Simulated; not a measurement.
# Pd2Pb2Se8Cd2, a composed functional: a self-consistent calculation at fixed positions

Program: an electronic-structure code (development build), plane waves with its own PAW datasets. The cell is a known structure type with other elements put in, at an estimated volume. It was generated, and needn't be a real material.

## Input

Lengths are in Å, energies in eV and positions fractional. Keys for the starting density, mixing and convergence are left out.

```yaml
crystal:
  lattice:
    - [-10.725255, 0.0, 0.0]
    - [0.0, -5.300286, 3.328545]
    - [0.0, 5.300286, 3.328545]
  atoms:
    - { symbol: Pd, position: [0.5, 0.64195, 0.64195] }
    - { symbol: Pd, position: [0.0, 0.64195, 0.64195] }
    - { symbol: Pb, position: [0.25, 0.93498, 0.37542] }
    - { symbol: Pb, position: [0.75, 0.37542, 0.93498] }
    - { symbol: Se, position: [0.25, 0.33542, 0.46238] }
    - { symbol: Se, position: [0.75, 0.46238, 0.33542] }
    - { symbol: Se, position: [0.42509, 0.71081, 0.17155] }
    - { symbol: Se, position: [0.57491, 0.17155, 0.71081] }
    - { symbol: Se, position: [0.07491, 0.71081, 0.17155] }
    - { symbol: Se, position: [0.92509, 0.17155, 0.71081] }
    - { symbol: Se, position: [0.75, 0.75185, 0.92877] }
    - { symbol: Se, position: [0.25, 0.92877, 0.75185] }
    - { symbol: Cd, position: [0.25, 0.3709, 0.03446] }
    - { symbol: Cd, position: [0.75, 0.03446, 0.3709] }
kpoints:
  mp_grid: { grid: [2, 3, 3], shift: [0.0, 0.5, 0.5] }
magnetization:
  spin_polarized: false
scf:
  occupations: { method: fermi_dirac }
  lower_state_search: "off"
hamiltonian:
  pseudopotentials: { kind: paw }
  xc: { exchange: r2scan, correlation: pbe }
basis:
  ecutwfc: 500
```

## Result

- Free energy: -98160.9736 eV per cell, -7011.4981 eV per atom (its zero depends on the PAW datasets)
- Energy extrapolated to zero smearing: -98160.7926 eV per cell
- Valence electrons: 232
- k-points at the start of the run: 8
- Spin: not polarised

Electrons near each atom are the smooth valence density's integral over a sphere (radii in Å: Pd 1.40, Pb 1.40, Se 1.40, Cd 1.40). The spheres may overlap, only waves up to 11 Å⁻¹ are summed, and the values aren't ionic charges.

| Atom | Electrons |
|---|---|
| Pd 1 | 16.77 |
| Pd 2 | 16.77 |
| Pb 3 | 12.58 |
| Pb 4 | 12.58 |
| Se 5 | 15.14 |
| Se 6 | 15.14 |
| Se 7 | 15.11 |
| Se 8 | 15.11 |
| Se 9 | 15.11 |
| Se 10 | 15.11 |
| Se 11 | 15.16 |
| Se 12 | 15.16 |
| Cd 13 | 18.70 |
| Cd 14 | 18.70 |

Long-wave Fourier components of the smooth valence density, as its integral over the cell times exp(-iG·r), in electrons:

| h k l | d, Å | Re | Im |
|---|---|---|---|
| 0 0 1 | 5.638 | -13.9 | 11.8 |
| 0 1 0 | 5.638 | -13.9 | 11.8 |
| 2 0 0 | 5.363 | -48.6 | 0.00 |
| 0 1 -1 | 5.300 | -29.7 | 0.00 |
| 1 0 1 | 4.990 | -9.82 | -1.27 |
| 1 0 -1 | 4.990 | 9.82 | -1.27 |
| 1 1 0 | 4.990 | 9.82 | 1.27 |
| 1 -1 0 | 4.990 | -9.82 | 1.27 |
| 1 1 -1 | 4.752 | -19.7 | 0.00 |
| 1 -1 1 | 4.752 | 19.7 | 0.00 |
| 2 0 1 | 3.885 | -13.0 | 35.7 |
| 2 0 -1 | 3.885 | -13.0 | -35.7 |
| 2 1 0 | 3.885 | -13.0 | 35.7 |
| 2 -1 0 | 3.885 | -13.0 | -35.7 |

This state isn't known to be the ground state.
